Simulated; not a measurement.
# Pt2Al2Ge2, r2SCAN: a self-consistent calculation at fixed positions

Program: an electronic-structure code (development build), plane waves with its own PAW datasets. The cell is a known structure type with other elements put in, then strained and with its atoms displaced. It was generated, and needn't be a real material.

## Input

Lengths are in Å, energies in eV and positions fractional. Keys for the starting density, mixing and convergence are left out.

```yaml
crystal:
  lattice:
    - [0.080584, 3.831871, -0.006057]
    - [3.938077, 0.080584, -0.055947]
    - [2.10562, 1.966651, -6.593843]
  atoms:
    - { symbol: Pt, position: [0.560806, 0.585965, 0.816611] }
    - { symbol: Pt, position: [0.370547, 0.822206, 0.323761] }
    - { symbol: Al, position: [0.165686, 0.138472, 0.669043] }
    - { symbol: Al, position: [0.895663, 0.442645, 0.160731] }
    - { symbol: Ge, position: [0.973551, 0.967708, 0.017525] }
    - { symbol: Ge, position: [0.73118, 0.268529, 0.492892] }
kpoints:
  mp_grid: { grid: [5, 5, 3], shift: [0.0, 0.0, 0.0] }
magnetization:
  spin_polarized: false
scf:
  occupations: { method: fermi_dirac, width: 0.054 }
  lower_state_search: "off"
hamiltonian:
  pseudopotentials: { kind: paw }
  xc: r2scan
basis:
  ecutwfc: 500
```

## Result

- Free energy: -34756.2547 eV per cell, -5792.7091 eV per atom (its zero depends on the PAW datasets)
- Energy extrapolated to zero smearing: -34756.2455 eV per cell
- Valence electrons: 70
- k-points at the start of the run: 38
- Spin: not polarised

Electrons near each atom are the smooth valence density's integral over a sphere (radii in Å: Pt 1.40, Al 1.40, Ge 1.40). The spheres may overlap, only waves up to 11 Å⁻¹ are summed, and the values aren't ionic charges.

| Atom | Electrons |
|---|---|
| Pt 1 | 16.90 |
| Pt 2 | 16.96 |
| Al 3 | 2.55 |
| Al 4 | 2.91 |
| Ge 5 | 13.51 |
| Ge 6 | 13.48 |

Long-wave Fourier components of the smooth valence density, as its integral over the cell times exp(-iG·r), in electrons:

| h k l | d, Å | Re | Im |
|---|---|---|---|
| 0 0 1 | 6.561 | -0.61 | -1.60 |
| 0 1 1 | 3.799 | 8.44 | -4.28 |
| 0 1 0 | 3.739 | 3.63 | 8.60 |
| 1 0 1 | 3.678 | 0.39 | -6.44 |
| 1 0 0 | 3.674 | -10.1 | 7.72 |
| 0 0 2 | 3.280 | 4.40 | 15.6 |
| 0 1 2 | 2.968 | 0.48 | -22.1 |
| 1 0 2 | 2.884 | 21.3 | -2.71 |
| 0 1 -1 | 2.884 | 0.81 | 22.2 |
| 1 0 -1 | 2.878 | 19.1 | 0.98 |
| 1 1 1 | 2.803 | -0.54 | 5.42 |
| 1 -1 0 | 2.689 | 0.56 | 1.90 |
| 1 1 2 | 2.598 | 24.2 | 19.7 |
| 1 1 0 | 2.557 | 25.5 | -13.1 |

This state isn't known to be the ground state.
